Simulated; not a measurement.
# Sc3Ag3Sn3, r2SCAN: a self-consistent calculation at fixed positions

Program: an electronic-structure code (development build), plane waves with its own PAW datasets. The cell is strained, with displaced atoms. It was generated, and needn't be a real material.

## Input

Lengths are in Å, energies in eV and positions fractional. Keys for the starting density, mixing and convergence are left out.

```yaml
crystal:
  lattice:
    - [3.728602, 6.184345, 0.134502]
    - [-3.47344, 6.037026, 0.12612]
    - [0.005135, 0.09219, 4.046032]
  atoms:
    - { symbol: Sc, position: [0.545452, 0.435991, 0.496131] }
    - { symbol: Sc, position: [0.40623, 0.000872, 0.505167] }
    - { symbol: Sc, position: [0.993997, 0.55313, 0.532128] }
    - { symbol: Ag, position: [0.275038, 0.75834, 0.00194] }
    - { symbol: Ag, position: [0.747104, 0.996011, 0.999839] }
    - { symbol: Ag, position: [0.000679, 0.25906, 0.05836] }
    - { symbol: Sn, position: [0.651566, 0.682197, 0.976319] }
    - { symbol: Sn, position: [0.330253, 0.335458, 0.023786] }
    - { symbol: Sn, position: [0.997578, 0.031564, 0.518596] }
kpoints:
  mp_grid: { grid: [3, 3, 5], shift: [0.5, 0.0, 0.5] }
magnetization:
  spin_polarized: false
scf:
  occupations: { method: fermi_dirac }
  lower_state_search: "off"
hamiltonian:
  pseudopotentials: { kind: paw }
  xc: r2scan
basis:
  ecutwfc: 500
```

## Result

- Free energy: -47352.4785 eV per cell, -5261.3865 eV per atom (its zero depends on the PAW datasets)
- Energy extrapolated to zero smearing: -47352.4470 eV per cell
- Valence electrons: 132
- k-points at the start of the run: 23
- Spin: not polarised

Electrons near each atom are the smooth valence density's integral over a sphere (radii in Å: Sc 1.40, Ag 1.40, Sn 1.40). The spheres may overlap, only waves up to 11 Å⁻¹ are summed, and the values aren't ionic charges.

| Atom | Electrons |
|---|---|
| Sc 1 | 9.50 |
| Sc 2 | 9.56 |
| Sc 3 | 9.47 |
| Ag 4 | 18.33 |
| Ag 5 | 18.23 |
| Ag 6 | 18.44 |
| Sn 7 | 12.69 |
| Sn 8 | 12.64 |
| Sn 9 | 12.59 |

Long-wave Fourier components of the smooth valence density, as the integral over the cell of the density times exp(-iG·r), in electrons:

| h k l | d, Å | Re | Im |
|---|---|---|---|
| 1 0 0 | 6.315 | 5.89 | -2.65 |
| 1 1 0 | 6.102 | 7.13 | -7.09 |
| 0 1 0 | 6.091 | 9.56 | -1.97 |
| 0 0 1 | 4.043 | 30.8 | -2.74 |
| 2 1 0 | 3.606 | -3.29 | -19.0 |
| 1 -1 0 | 3.599 | 6.16 | 22.7 |
| 1 2 0 | 3.481 | 9.58 | 13.1 |
| 1 0 1 | 3.442 | -4.94 | -1.48 |
| 1 1 1 | 3.441 | -3.20 | 0.27 |
| 0 1 1 | 3.402 | -5.07 | 4.56 |
| 1 0 -1 | 3.369 | -0.06 | 3.69 |
| 0 1 -1 | 3.336 | 9.82 | 3.46 |
| 1 1 -1 | 3.304 | 2.28 | 1.25 |
| 2 0 0 | 3.157 | 3.14 | 5.94 |

This state isn't known to be the ground state.
